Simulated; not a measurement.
# Eu3Sb2, a composed functional: a self-consistent calculation at fixed positions

Program: an electronic-structure code (development build), plane waves with its own PAW datasets. The cell is a known structure type with other elements put in, at an estimated volume. It was generated, and needn't be a real material.

## Input

Lengths are in Å, energies in eV and positions fractional. Keys for the starting density, mixing and convergence are left out.

```yaml
crystal:
  lattice:
    - [5.695498, 0.0, 0.0]
    - [-2.847749, 4.932447, 0.0]
    - [-2.847749, 1.644149, 5.893821]
  atoms:
    - { symbol: Eu, position: [0.0, 0.0, 0.0] }
    - { symbol: Eu, position: [0.399, 0.601, 0.197] }
    - { symbol: Eu, position: [0.601, 0.399, 0.803] }
    - { symbol: Sb, position: [0.7946, 0.2054, 0.3838] }
    - { symbol: Sb, position: [0.2054, 0.7946, 0.6162] }
kpoints:
  mp_grid: { grid: [2, 2, 2], shift: [0, 0, 0] }
magnetization:
  spin_polarized: false
scf:
  occupations: { method: fermi_dirac }
hamiltonian:
  pseudopotentials: { kind: paw }
  xc: { preset: r2scan0, exx: 0.302 }
basis:
  ecutwfc: 500
```

## Result

The hybrid ran on the mesh above. Its free energy and density were then corrected to a 4×4×3 mesh, by adding the change that an r2SCAN run showed between the two meshes.

- Free energy: -39306.2929 eV per cell, -7861.2586 eV per atom (its zero depends on the PAW datasets)
- Valence electrons: 81
- Spin: not polarised

Electrons near each atom are the smooth valence density's integral over a sphere (radii in Å: Eu 1.40, Sb 1.40). The spheres may overlap, only waves up to 11 Å⁻¹ are summed, and the values aren't ionic charges.

| Atom | Electrons |
|---|---|
| Eu 1 | 14.52 |
| Eu 2 | 14.52 |
| Eu 3 | 14.52 |
| Sb 4 | 13.00 |
| Sb 5 | 13.00 |

Long-wave Fourier components of the smooth valence density, as its integral over the cell times exp(-iG·r), in electrons:

| h k l | d, Å | Re | Im |
|---|---|---|---|
| 0 0 1 | 5.894 | 4.32 | 0.00 |
| 0 1 0 | 4.751 | -1.31 | 0.00 |
| 1 0 0 | 4.751 | -1.37 | 0.00 |
| 1 -1 -1 | 4.751 | -1.36 | 0.00 |
| 0 1 1 | 4.307 | 0.06 | 0.00 |
| 0 1 -1 | 3.292 | 1.77 | 0.00 |
| 1 0 1 | 3.292 | 1.69 | 0.00 |
| 1 -1 -2 | 3.292 | 1.69 | 0.00 |
| 0 0 2 | 2.947 | -3.26 | 0.00 |
| 0 1 2 | 2.874 | 44.0 | 0.00 |
| 1 0 -2 | 2.874 | 44.0 | 0.00 |
| 1 -1 1 | 2.874 | 44.0 | 0.00 |
| 1 1 0 | 2.848 | 43.6 | 0.00 |
| 1 -2 -1 | 2.848 | 43.6 | 0.00 |

This state isn't known to be the ground state.
